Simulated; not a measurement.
# NaScSe2, PBE with spin-orbit coupling: a self-consistent calculation at fixed positions

Program: an electronic-structure code (development build), plane waves with its own PAW datasets. The cell matches entry 7062019 of the Crystallography Open Database, at 0.992 times its volume per atom.

## Input

Lengths are in Å, energies in eV and positions fractional. Keys for the starting density, mixing and convergence are left out.

```yaml
crystal:
  lattice:
    - [1.954072, 3.384551, 0.0]
    - [-1.954072, 3.384551, 0.0]
    - [0.0, -2.256364, 6.883372]
  atoms:
    - { symbol: Na, position: [0.0, 0.0, 0.0] }
    - { symbol: Sc, position: [0.5, 0.5, 0.5] }
    - { symbol: Se, position: [0.23958, 0.23958, 0.71874] }
    - { symbol: Se, position: [0.76042, 0.76042, 0.28126] }
kpoints:
  mp_grid: { grid: [5, 5, 3], shift: [0.0, 0.0, 0.0] }
magnetization:
  noncollinear: true
  spin_orbit: true
scf:
  occupations: { method: fermi_dirac }
hamiltonian:
  pseudopotentials: { kind: paw_fr }
  xc: pbe
basis:
  ecutwfc: 420
```

## Result

- Free energy: -14567.1225 eV per cell, -3641.7806 eV per atom (its zero depends on the PAW datasets)
- Energy extrapolated to zero smearing: -14567.1223 eV per cell
- Valence electrons: 52
- k-points at the start of the run: 24
- Spin: spinor wavefunctions, with every site's spin moment under 0.01 μB

Electrons near each atom are the smooth valence density's integral over a sphere (radii in Å: Na 1.40, Sc 1.40, Se 1.40). The spheres may overlap, only waves up to 11 Å⁻¹ are summed, and the values aren't ionic charges.

| Atom | Electrons |
|---|---|
| Na 1 | 8.24 |
| Sc 2 | 9.53 |
| Se 3 | 15.14 |
| Se 4 | 15.14 |

Long-wave Fourier components of the smooth valence density, as its integral over the cell times exp(-iG·r), in electrons:

| h k l | d, Å | Re | Im |
|---|---|---|---|
| 0 0 1 | 6.883 | -7.08 | 0.00 |
| 0 0 2 | 3.442 | -8.02 | 0.00 |
| 0 1 0 | 3.340 | 1.66 | 0.00 |
| 1 1 -1 | 3.340 | 1.66 | 0.00 |
| 1 0 0 | 3.340 | 1.66 | 0.00 |
| 0 1 -1 | 3.216 | -9.23 | 0.00 |
| 1 1 0 | 3.216 | -9.23 | 0.00 |
| 1 0 -1 | 3.216 | -9.23 | 0.00 |
| 0 1 1 | 2.830 | 32.7 | 0.00 |
| 1 0 1 | 2.830 | 32.7 | 0.00 |
| 1 1 -2 | 2.830 | 32.7 | 0.00 |
| 0 1 -2 | 2.618 | 7.11 | 0.00 |
| 1 0 -2 | 2.618 | 7.11 | 0.00 |
| 1 1 1 | 2.618 | 7.11 | 0.00 |

This state isn't known to be the ground state.
